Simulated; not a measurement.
# Se4Cr2K2, a composed functional: a self-consistent calculation at fixed positions

Program: an electronic-structure code (development build), plane waves with its own PAW datasets. The cell is strained, with displaced atoms. It was generated, and needn't be a real material.

## Input

Lengths are in Å, energies in eV and positions fractional. Keys for the starting density, mixing and convergence are left out.

```yaml
crystal:
  lattice:
    - [3.527173, 5.919924, -0.068784]
    - [3.436605, -1.921014, -0.013142]
    - [-1.113327, -1.919186, -7.456107]
  atoms:
    - { symbol: Se, position: [0.476093, 0.26917, 0.184358] }
    - { symbol: Se, position: [0.991169, 0.749223, 0.187887] }
    - { symbol: Se, position: [0.015331, 0.251236, 0.817676] }
    - { symbol: Se, position: [0.522199, 0.741463, 0.818683] }
    - { symbol: Cr, position: [0.25682, 0.745702, 0.000535] }
    - { symbol: Cr, position: [0.755445, 0.262888, 0.019328] }
    - { symbol: K, position: [0.746063, 0.746593, 0.494512] }
    - { symbol: K, position: [0.246974, 0.26071, 0.502694] }
kpoints:
  mp_grid: { grid: [3, 5, 3], shift: [0.0, 0.0, 0.0] }
magnetization:
  spin_polarized: false
scf:
  occupations: { method: fermi_dirac }
  lower_state_search: "off"
hamiltonian:
  pseudopotentials: { kind: paw }
  xc: { exchange: { rpw86: 0.14, pbe: 0.86 }, correlation: lyp }
basis:
  ecutwfc: 420
```

## Result

- Free energy: -31744.8510 eV per cell, -3968.1064 eV per atom (its zero depends on the PAW datasets)
- Energy extrapolated to zero smearing: -31744.5798 eV per cell
- Valence electrons: 110
- k-points at the start of the run: 23
- Spin: not polarised

Electrons near each atom are the smooth valence density's integral over a sphere (radii in Å: Se 1.40, Cr 1.40, K 1.40). The spheres may overlap, only waves up to 11 Å⁻¹ are summed, and the values aren't ionic charges.

| Atom | Electrons |
|---|---|
| Se 1 | 15.06 |
| Se 2 | 15.04 |
| Se 3 | 14.99 |
| Se 4 | 15.01 |
| Cr 5 | 13.03 |
| Cr 6 | 13.00 |
| K 7 | 7.86 |
| K 8 | 7.87 |

Long-wave Fourier components of the smooth valence density, as its integral over the cell times exp(-iG·r), in electrons:

| h k l | d, Å | Re | Im |
|---|---|---|---|
| 0 0 1 | 7.478 | 34.1 | -2.05 |
| 1 0 0 | 6.622 | 0.08 | -0.75 |
| 1 0 -1 | 5.817 | -0.41 | -0.18 |
| 1 0 1 | 4.393 | -0.30 | -0.52 |
| 0 1 0 | 3.936 | -4.10 | 0.12 |
| 0 0 2 | 3.739 | -0.95 | -1.47 |
| 1 0 -2 | 3.725 | -1.34 | -0.03 |
| 0 1 1 | 3.492 | -2.17 | 0.76 |
| 0 1 -1 | 3.473 | -0.82 | -0.85 |
| 1 1 0 | 3.426 | 5.63 | -1.23 |
| 2 0 -1 | 3.393 | 0.13 | 0.62 |
| 1 -1 0 | 3.342 | -1.92 | 0.90 |
| 2 0 0 | 3.311 | 14.5 | 0.36 |
| 1 1 -1 | 3.290 | -12.9 | 0.33 |

This state isn't known to be the ground state.
